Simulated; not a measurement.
# Sm2Co10, PBE +U: a self-consistent calculation at fixed positions

Program: an electronic-structure code (development build), plane waves with its own PAW datasets. The cell is a known structure type with other elements put in, at an estimated volume. It was generated, and needn't be a real material.

## Input

Lengths are in Å, energies in eV and positions fractional. Keys for the starting density, mixing and convergence are left out.

```yaml
crystal:
  lattice:
    - [0.0, 8.52909347, 0.0]
    - [4.92427742, 0.0, 0.0]
    - [0.0, 0.0, 3.97804786]
  atoms:
    - { symbol: Sm, position: [0.0, 0.0, 0.0], spin: 5.0 }
    - { symbol: Sm, position: [0.5, 0.5, 0.0], spin: 5.0 }
    - { symbol: Co, position: [0.33335, 0.99995, 0.0], spin: 3.0 }
    - { symbol: Co, position: [0.83335, 0.49995, 0.0], spin: 3.0 }
    - { symbol: Co, position: [0.16665, 0.49995, 0.0], spin: 3.0 }
    - { symbol: Co, position: [0.66665, 0.99995, 0.0], spin: 3.0 }
    - { symbol: Co, position: [0.0, 0.5, 0.5], spin: 3.0 }
    - { symbol: Co, position: [0.5, 0.0, 0.5], spin: 3.0 }
    - { symbol: Co, position: [0.25, 0.25, 0.5], spin: 3.0 }
    - { symbol: Co, position: [0.75, 0.75, 0.5], spin: 3.0 }
    - { symbol: Co, position: [0.25, 0.75, 0.5], spin: 3.0 }
    - { symbol: Co, position: [0.75, 0.25, 0.5], spin: 3.0 }
kpoints:
  mp_grid: { grid: [2, 4, 5], shift: [0.0, 0.5, 0.5] }
magnetization:
  spin_polarized: true
scf:
  occupations: { method: fermi_dirac, width: 0.1381 }
hamiltonian:
  pseudopotentials: { kind: paw }
  xc: pbe
  hubbard:
    projectors: all-electron-ortho-atomic
    sites: [{ species: Sm, l: f, u_eff: 2.38 }]
basis:
  ecutwfc: 420
```

## Result

- Free energy: -67749.9606 eV per cell, -5645.8301 eV per atom (its zero depends on the PAW datasets)
- Energy extrapolated to zero smearing: -67749.4242 eV per cell
- Valence electrons: 202
- k-points at the start of the run: 20 (the crystal's symmetry wasn't imposed)
- Spin: collinear

Electrons near each atom are the smooth valence density's integral over a sphere (radii in Å: Sm 1.40, Co 1.39). The spheres may overlap, only waves up to 11 Å⁻¹ are summed, and the values aren't ionic charges. The spin moments are the program's own, from other spheres that don't overlap.

| Atom | Electrons | Spin moment, μB |
|---|---|---|
| Sm 1 | 13.86 | -5.47 |
| Sm 2 | 13.86 | -5.47 |
| Co 3 | 16.92 | 1.59 |
| Co 4 | 16.92 | 1.59 |
| Co 5 | 16.92 | 1.59 |
| Co 6 | 16.92 | 1.59 |
| Co 7 | 16.92 | 1.59 |
| Co 8 | 16.92 | 1.59 |
| Co 9 | 16.91 | 1.58 |
| Co 10 | 16.91 | 1.58 |
| Co 11 | 16.91 | 1.58 |
| Co 12 | 16.91 | 1.58 |

Long-wave Fourier components of the smooth valence density, as its integral over the cell times exp(-iG·r), in electrons:

| h k l | d, Å | Re | Im |
|---|---|---|---|
| 1 1 0 | 4.264 | -35.1 | -0.01 |
| 1 -1 0 | 4.264 | -35.1 | 0.01 |
| 2 0 0 | 4.264 | -35.1 | 0.00 |
| 0 0 1 | 3.978 | -6.36 | 0.00 |
| 1 1 1 | 2.909 | 16.9 | -0.01 |
| 1 1 -1 | 2.909 | 16.9 | -0.01 |
| 1 -1 1 | 2.909 | 16.9 | 0.01 |
| 1 -1 -1 | 2.909 | 16.9 | 0.01 |
| 2 0 1 | 2.909 | 16.9 | 0.00 |
| 2 0 -1 | 2.909 | 16.9 | 0.00 |
| 0 2 0 | 2.462 | 36.2 | 0.03 |
| 3 1 0 | 2.462 | 36.2 | 0.01 |
| 3 -1 0 | 2.462 | 36.2 | -0.01 |
| 2 2 0 | 2.132 | 51.4 | -0.01 |

This state isn't known to be the ground state. An open f shell has many self-consistent states, and a run often ends in a higher one.
